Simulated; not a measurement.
# Ca2Mo2O8, LDA: a self-consistent calculation at fixed positions

Program: an electronic-structure code (development build), plane waves with its own PAW datasets. The cell matches entry 8100225 of the Crystallography Open Database, at 1.000 times its volume per atom.

## Input

Lengths are in Å, energies in eV and positions fractional. Keys for the starting density, mixing and convergence are left out.

```yaml
crystal:
  lattice:
    - [-2.55976, 5.38415, 2.55384]
    - [2.47444, -5.38415, 2.55384]
    - [2.55976, 5.38415, -2.55384]
  atoms:
    - { symbol: Ca, position: [0.6117, 0.25, 0.8617] }
    - { symbol: Ca, position: [0.3883, 0.75, 0.1383] }
    - { symbol: Mo, position: [0.1216, 0.25, 0.3716] }
    - { symbol: Mo, position: [0.8784, 0.75, 0.6284] }
    - { symbol: O, position: [0.1755, 0.118, 0.8695] }
    - { symbol: O, position: [0.7515, 0.382, 0.5575] }
    - { symbol: O, position: [0.8245, 0.882, 0.1305] }
    - { symbol: O, position: [0.2485, 0.618, 0.4425] }
    - { symbol: O, position: [0.0418, 0.324, 0.7178] }
    - { symbol: O, position: [0.3938, 0.176, 0.2178] }
    - { symbol: O, position: [0.9582, 0.676, 0.2822] }
    - { symbol: O, position: [0.6062, 0.824, 0.7822] }
kpoints:
  mp_grid: { grid: [4, 5, 4], shift: [0.0, 0.5, 0.5] }
magnetization:
  spin_polarized: false
scf:
  occupations: { method: gaussian, width: 0.0532 }
  lower_state_search: "off"
hamiltonian:
  pseudopotentials: { kind: paw }
  xc: lda
basis:
  ecutwfc: 420
```

## Result

- Free energy: -17680.4992 eV per cell, -1473.3749 eV per atom (its zero depends on the PAW datasets)
- Energy extrapolated to zero smearing: -17680.4992 eV per cell
- Valence electrons: 96
- k-points at the start of the run: 40
- Spin: not polarised

Electrons near each atom are the smooth valence density's integral over a sphere (radii in Å: Ca 1.40, Mo 1.40, O 0.95). The spheres may overlap, only waves up to 11 Å⁻¹ are summed, and the values aren't ionic charges.

| Atom | Electrons |
|---|---|
| Ca 1 | 8.67 |
| Ca 2 | 8.67 |
| Mo 3 | 15.13 |
| Mo 4 | 15.13 |
| O 5 | 5.99 |
| O 6 | 5.99 |
| O 7 | 5.99 |
| O 8 | 5.99 |
| O 9 | 5.68 |
| O 10 | 5.68 |
| O 11 | 5.68 |
| O 12 | 5.68 |

Long-wave Fourier components of the smooth valence density, as the integral over the cell of the density times exp(-iG·r), in electrons:

| h k l | d, Å | Re | Im |
|---|---|---|---|
| 1 -1 1 | 5.384 | 2.75 | 0.00 |
| 1 0 0 | 4.615 | 10.4 | 0.00 |
| 0 1 -1 | 4.615 | 10.4 | 0.00 |
| 0 0 1 | 4.560 | -7.26 | 0.00 |
| 1 -1 0 | 4.560 | 7.26 | 0.00 |
| 0 1 -2 | 3.002 | -27.2 | 0.00 |
| 2 -1 0 | 3.002 | 27.2 | 0.00 |
| 1 0 1 | 2.967 | -26.9 | 0.00 |
| 1 -2 1 | 2.967 | 26.9 | 0.00 |
| 2 -1 1 | 2.937 | -5.38 | 0.00 |
| 1 -2 2 | 2.937 | -5.38 | 0.00 |
| 1 -1 2 | 2.922 | -7.72 | 0.00 |
| 2 -2 1 | 2.922 | 7.72 | 0.00 |
| 2 -2 2 | 2.692 | -1.59 | 0.00 |

This state isn't known to be the ground state.
